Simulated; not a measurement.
# Re2Ga2Si2, PBE: a self-consistent calculation at fixed positions

Program: an electronic-structure code (development build), plane waves with its own PAW datasets. The cell is strained, with displaced atoms. It was generated, and needn't be a real material.

## Input

Lengths are in Å, energies in eV and positions fractional. Keys for the starting density, mixing and convergence are left out.

```yaml
crystal:
  lattice:
    - [3.067246, 0.09071, 0.133797]
    - [0.09071, 3.222347, -0.09457]
    - [0.337362, -0.238454, 7.851452]
  atoms:
    - { symbol: Re, position: [0.6968, 0.737625, 0.751722] }
    - { symbol: Re, position: [0.287877, 0.171551, 0.30609] }
    - { symbol: Ga, position: [0.187547, 0.272983, 0.896332] }
    - { symbol: Ga, position: [0.790202, 0.758826, 0.021382] }
    - { symbol: Si, position: [0.750398, 0.7178, 0.38766] }
    - { symbol: Si, position: [0.190658, 0.36344, 0.584663] }
kpoints:
  mp_grid: { grid: [6, 6, 3], shift: [0.5, 0.0, 0.0] }
magnetization:
  spin_polarized: true
  magnetic_field: -6.86
scf:
  occupations: { method: fermi_dirac, width: 0.019 }
hamiltonian:
  pseudopotentials: { kind: paw }
  xc: pbe
basis:
  ecutwfc: 420
```

## Result

- Free energy: -30568.5842 eV per cell, -5094.7640 eV per atom (its zero depends on the PAW datasets)
- Energy extrapolated to zero smearing: -30568.5842 eV per cell
- Valence electrons: 64
- k-points at the start of the run: 54
- Spin: collinear, with every site's spin moment under 0.01 μB

Electrons near each atom are the smooth valence density's integral over a sphere (radii in Å: Re 1.40, Ga 1.40, Si 1.40). The spheres may overlap, only waves up to 11 Å⁻¹ are summed, and the values aren't ionic charges.

| Atom | Electrons |
|---|---|
| Re 1 | 14.52 |
| Re 2 | 14.40 |
| Ga 3 | 13.31 |
| Ga 4 | 13.05 |
| Si 5 | 4.63 |
| Si 6 | 4.55 |

Long-wave Fourier components of the smooth valence density, as its integral over the cell times exp(-iG·r), in electrons:

| h k l | d, Å | Re | Im |
|---|---|---|---|
| 0 0 1 | 7.818 | 11.7 | 6.11 |
| 0 0 2 | 3.909 | -4.42 | 14.6 |
| 0 1 0 | 3.213 | 1.50 | 1.41 |
| 1 0 0 | 3.054 | 1.49 | 0.30 |
| 0 1 -1 | 3.041 | 6.41 | 10.0 |
| 1 0 1 | 2.935 | -2.46 | 6.03 |
| 0 1 1 | 2.908 | -8.29 | -1.07 |
| 1 0 -1 | 2.763 | 12.3 | 3.54 |
| 0 0 3 | 2.606 | 10.8 | 0.99 |
| 0 1 -2 | 2.563 | -14.8 | 2.16 |
| 1 0 2 | 2.518 | 18.7 | 5.16 |
| 0 1 2 | 2.408 | 10.7 | 4.31 |
| 1 0 -2 | 2.309 | -6.14 | 2.70 |
| 1 1 0 | 2.285 | -26.3 | -3.32 |

This state isn't known to be the ground state.
